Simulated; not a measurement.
# K2BeF6Mo, r2SCAN: a self-consistent calculation at fixed positions

Program: an electronic-structure code (development build), plane waves with its own PAW datasets. The cell is a slab in vacuum. It was generated, and needn't be a real material.

## Input

Lengths are in Å, energies in eV and positions fractional. Keys for the starting density, mixing and convergence are left out.

```yaml
crystal:
  lattice:
    - [6.007606, 0.0, 0.0]
    - [2.991847, -5.219338, 0.0]
    - [0.0, 0.0, 20.76384498]
  atoms:
    - { symbol: K, position: [0.531327, 0.540007, 0.5867436] }
    - { symbol: K, position: [0.871132, 0.870824, 0.46788065] }
    - { symbol: Be, position: [0.524592, 0.543917, 0.40936541] }
    - { symbol: F, position: [0.375269, 0.362515, 0.47425506] }
    - { symbol: F, position: [0.54703, 0.039287, 0.59063459] }
    - { symbol: F, position: [0.044548, 0.050957, 0.58817685] }
    - { symbol: F, position: [0.906555, 0.372706, 0.47234773] }
    - { symbol: F, position: [0.058431, 0.522389, 0.58906043] }
    - { symbol: F, position: [0.371523, 0.889003, 0.47763674] }
    - { symbol: Mo, position: [0.203979, 0.210367, 0.52920148] }
kpoints:
  mp_grid: { grid: [4, 4, 1], shift: [0.5, 0.0, 0.0] }
magnetization:
  spin_polarized: false
scf:
  occupations: { method: fermi_dirac }
  lower_state_search: "off"
hamiltonian:
  pseudopotentials: { kind: paw }
  xc: r2scan
efield:
  axis: 3
  dipole_correction: true
  amplitude: 0.022
basis:
  ecutwfc: 500
```

## Result

- Free energy: -13007.3518 eV per cell, -1300.7352 eV per atom (its zero depends on the PAW datasets)
- Energy extrapolated to zero smearing: -13007.1398 eV per cell
- Valence electrons: 76
- k-points at the start of the run: 8
- Spin: not polarised

Electrons near each atom are the smooth valence density's integral over a sphere (radii in Å: K 1.40, Be 1.31, F 0.96, Mo 1.40). The spheres may overlap, only waves up to 11 Å⁻¹ are summed, and the values aren't ionic charges.

| Atom | Electrons |
|---|---|
| K 1 | 7.78 |
| K 2 | 7.78 |
| Be 3 | 1.08 |
| F 4 | 6.73 |
| F 5 | 6.66 |
| F 6 | 6.69 |
| F 7 | 6.74 |
| F 8 | 6.69 |
| F 9 | 6.73 |
| Mo 10 | 12.70 |

Long-wave Fourier components of the smooth valence density, as its integral over the cell times exp(-iG·r), in electrons:

| h k l | d, Å | Re | Im |
|---|---|---|---|
| 0 0 1 | 20.764 | -69.7 | 12.1 |
| 0 0 2 | 10.382 | 52.9 | -19.5 |
| 0 0 3 | 6.921 | -31.4 | 19.3 |
| 0 1 0 | 5.219 | 1.98 | -11.6 |
| 1 0 0 | 5.212 | 2.33 | -11.8 |
| 1 1 0 | 5.202 | -10.4 | -5.60 |
| 0 0 4 | 5.191 | 11.4 | -11.1 |
| 0 1 1 | 5.062 | 0.50 | 12.0 |
| 0 1 -1 | 5.062 | -4.74 | 10.4 |
| 1 0 1 | 5.055 | 0.13 | 11.8 |
| 1 0 -1 | 5.055 | -5.14 | 11.0 |
| 1 1 1 | 5.046 | 11.3 | 3.57 |
| 1 1 -1 | 5.046 | 9.26 | 7.36 |
| 0 1 2 | 4.663 | -2.33 | -11.4 |

This state isn't known to be the ground state.
